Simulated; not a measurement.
# Tb2Cd2, PBE: a self-consistent calculation at fixed positions

Program: an electronic-structure code (development build), plane waves with its own PAW datasets. The cell matches entry 1524580 of the Crystallography Open Database, at 1.038 times its volume per atom.

## Input

Lengths are in Å, energies in eV and positions fractional. Keys for the starting density, mixing and convergence are left out.

```yaml
crystal:
  lattice:
    - [3.78005225, 3.78005225, 0.0]
    - [3.78005225, -3.78005225, 0.0]
    - [0.0, 0.0, 3.78005225]
  atoms:
    - { symbol: Tb, position: [0.0, 0.0, 0.0], spin: 6.0 }
    - { symbol: Tb, position: [0.5, 0.5, 0.0], spin: 6.0 }
    - { symbol: Cd, position: [0.0, 0.5, 0.5] }
    - { symbol: Cd, position: [0.5, 0.0, 0.5] }
kpoints:
  mp_grid: { grid: [4, 4, 5], shift: [0.5, 0.5, 0.0] }
magnetization:
  spin_polarized: true
scf:
  occupations: { method: fermi_dirac }
hamiltonian:
  pseudopotentials: { kind: paw }
  xc: pbe
basis:
  ecutwfc: 420
```

## Result

- Free energy: -36397.8449 eV per cell, -9099.4612 eV per atom (its zero depends on the PAW datasets)
- Energy extrapolated to zero smearing: -36397.5987 eV per cell
- Valence electrons: 78
- k-points at the start of the run: 40 (the crystal's symmetry wasn't imposed)
- Spin: collinear
- Total spin moment of the cell: about 12.1 μB

Electrons near each atom are the smooth valence density's integral over a sphere (radii in Å: Tb 1.40, Cd 1.40). The spheres may overlap, only waves up to 11 Å⁻¹ are summed, and the values aren't ionic charges. The spin moments are the program's own, from other spheres that don't overlap.

| Atom | Electrons | Spin moment, μB |
|---|---|---|
| Tb 1 | 16.71 | 5.85 |
| Tb 2 | 16.71 | 5.85 |
| Cd 3 | 18.81 | 0.01 |
| Cd 4 | 18.81 | 0.01 |

Long-wave Fourier components of the smooth valence density, as its integral over the cell times exp(-iG·r), in electrons:

| h k l | d, Å | Re | Im |
|---|---|---|---|
| 1 -1 0 | 3.780 | -3.95 | 0.00 |
| 0 0 1 | 3.780 | -3.95 | 0.00 |
| 1 1 0 | 3.780 | -3.95 | 0.00 |
| 0 2 0 | 2.673 | 45.6 | 0.00 |
| 1 -1 1 | 2.673 | 45.6 | 0.00 |
| 1 -1 -1 | 2.673 | 45.6 | 0.00 |
| 1 1 1 | 2.673 | 45.6 | 0.00 |
| 1 1 -1 | 2.673 | 45.6 | 0.00 |
| 2 0 0 | 2.673 | 45.6 | 0.00 |
| 0 2 1 | 2.182 | -3.00 | 0.00 |
| 0 2 -1 | 2.182 | -3.01 | 0.00 |
| 2 0 1 | 2.182 | -3.00 | 0.00 |
| 2 0 -1 | 2.182 | -3.01 | 0.00 |
| 2 -2 0 | 1.890 | 31.3 | 0.00 |

This state isn't known to be the ground state. An open f shell has many self-consistent states, and a run often ends in a higher one.
